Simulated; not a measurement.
# Os2K2S4, a composed functional: a self-consistent calculation at fixed positions

Program: an electronic-structure code (development build), plane waves with its own PAW datasets. The cell is a known structure type with other elements put in, at an estimated volume. It was generated, and needn't be a real material.

## Input

Lengths are in Å, energies in eV and positions fractional. Keys for the starting density, mixing and convergence are left out.

```yaml
crystal:
  lattice:
    - [3.62288424, 5.78055582, 0.0]
    - [3.62288424, -5.78055582, 0.0]
    - [2.17344421, 0.0, -5.07103466]
  atoms:
    - { symbol: Os, position: [0.99668, 0.00332, 0.75] }
    - { symbol: Os, position: [0.00332, 0.99668, 0.25] }
    - { symbol: K, position: [0.3572, 0.6428, 0.75] }
    - { symbol: K, position: [0.6428, 0.3572, 0.25] }
    - { symbol: S, position: [0.3058, 0.0862, 0.8932] }
    - { symbol: S, position: [0.9138, 0.6942, 0.6068] }
    - { symbol: S, position: [0.6942, 0.9138, 0.1068] }
    - { symbol: S, position: [0.0862, 0.3058, 0.3932] }
kpoints:
  mp_grid: { grid: [3, 3, 4], shift: [0.0, 0.0, 0.5] }
magnetization:
  spin_polarized: false
scf:
  occupations: { method: gaussian, width: 0.0917 }
  lower_state_search: "off"
hamiltonian:
  pseudopotentials: { kind: paw }
  xc: { exchange: { rpw86: 0.6, pbe: 0.4 }, correlation: lyp }
basis:
  ecutwfc: 420
```

## Result

- Free energy: -29583.8267 eV per cell, -3697.9783 eV per atom (its zero depends on the PAW datasets)
- Energy extrapolated to zero smearing: -29583.8171 eV per cell
- Valence electrons: 74
- k-points at the start of the run: 12
- Spin: not polarised

Electrons near each atom are the smooth valence density's integral over a sphere (radii in Å: Os 1.40, K 1.40, S 1.32). The spheres may overlap, only waves up to 11 Å⁻¹ are summed, and the values aren't ionic charges.

| Atom | Electrons |
|---|---|
| Os 1 | 15.13 |
| Os 2 | 15.13 |
| K 3 | 7.80 |
| K 4 | 7.80 |
| S 5 | 5.53 |
| S 6 | 5.53 |
| S 7 | 5.53 |
| S 8 | 5.53 |

Long-wave Fourier components of the smooth valence density, as its integral over the cell times exp(-iG·r), in electrons:

| h k l | d, Å | Re | Im |
|---|---|---|---|
| 1 -1 0 | 5.781 | 27.4 | 0.00 |
| 0 1 0 | 5.771 | 22.8 | 0.00 |
| 1 0 0 | 5.771 | 22.8 | 0.00 |
| 0 1 1 | 4.684 | -4.07 | 0.00 |
| 1 0 1 | 4.684 | 4.07 | 0.00 |
| 1 -1 1 | 3.812 | -3.75 | 0.00 |
| 1 -1 -1 | 3.812 | 3.75 | 0.00 |
| 1 -2 0 | 3.336 | 27.7 | 0.00 |
| 2 -1 0 | 3.336 | 27.7 | 0.00 |
| 1 1 0 | 3.330 | 21.3 | 0.00 |
| 0 1 -1 | 3.292 | 15.5 | 0.00 |
| 1 0 -1 | 3.292 | -15.5 | 0.00 |
| 1 -2 -1 | 3.080 | 1.78 | 0.00 |
| 2 -1 1 | 3.080 | -1.78 | 0.00 |

This state isn't known to be the ground state.
